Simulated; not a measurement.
# VF3K, r2SCAN50: a self-consistent calculation at fixed positions

Program: an electronic-structure code (development build), plane waves with its own PAW datasets. The cell is strained, with displaced atoms. It was generated, and needn't be a real material.

## Input

Lengths are in Å, energies in eV and positions fractional. Keys for the starting density, mixing and convergence are left out.

```yaml
crystal:
  lattice:
    - [4.145081, -0.005362, 0.010774]
    - [-0.005362, 4.141563, 0.009738]
    - [0.010774, 0.009738, 4.133624]
  atoms:
    - { symbol: V, position: [0.522119, 0.497245, 0.503994], spin: 2.0 }
    - { symbol: F, position: [0.512205, 0.477622, 0.00739] }
    - { symbol: F, position: [0.071213, 0.531974, 0.447116] }
    - { symbol: F, position: [0.528011, 0.990931, 0.523884] }
    - { symbol: K, position: [0.988765, 0.030028, 0.015869] }
kpoints:
  mp_grid: { grid: [3, 3, 3], shift: [0, 0, 0] }
magnetization:
  spin_polarized: true
scf:
  occupations: { method: fermi_dirac }
hamiltonian:
  pseudopotentials: { kind: paw }
  xc: r2scan50
basis:
  ecutwfc: 500
```

## Result

The hybrid ran on the mesh above. Its free energy and density were then corrected to a 4×4×4 mesh, by adding the change that an r2SCAN run showed between the two meshes.

- Free energy: -6891.4245 eV per cell, -1378.2849 eV per atom (its zero depends on the PAW datasets)
- Valence electrons: 43
- k-points at the start of the run: 14
- Spin: collinear
- Total spin moment of the cell: about 3.0 μB

Electrons near each atom are the smooth valence density's integral over a sphere (radii in Å: V 1.40, F 0.96, K 1.40). The spheres may overlap, only waves up to 11 Å⁻¹ are summed, and the values aren't ionic charges. The spin moments are the program's own, from other spheres that don't overlap.

| Atom | Electrons | Spin moment, μB |
|---|---|---|
| V 1 | 12.40 | 2.15 |
| F 2 | 6.82 | 0.03 |
| F 3 | 6.84 | 0.03 |
| F 4 | 6.82 | 0.03 |
| K 5 | 7.82 | 0.00 |

Long-wave Fourier components of the smooth valence density, as its integral over the cell times exp(-iG·r), in electrons:

| h k l | d, Å | Re | Im |
|---|---|---|---|
| 1 0 0 | 4.145 | -10.3 | 0.68 |
| 0 1 0 | 4.141 | -9.82 | -0.63 |
| 0 0 1 | 4.133 | -9.50 | -1.80 |
| 1 0 1 | 2.935 | 7.37 | -1.96 |
| 1 -1 0 | 2.934 | 7.62 | 1.42 |
| 0 1 1 | 2.933 | 7.49 | -0.76 |
| 1 1 0 | 2.926 | 8.72 | 2.77 |
| 1 0 -1 | 2.919 | 9.12 | 3.82 |
| 0 1 -1 | 2.919 | 7.08 | -5.06 |
| 1 1 1 | 2.396 | 10.8 | -2.51 |
| 1 -1 1 | 2.393 | 10.8 | -0.73 |
| 1 -1 -1 | 2.392 | 10.2 | -1.55 |
| 1 1 -1 | 2.380 | 9.08 | -2.71 |
| 2 0 0 | 2.072 | 19.7 | -6.65 |

This state isn't known to be the ground state. A hybrid can settle in a wrong state on a partly filled d or f shell, so these values are doubtful.
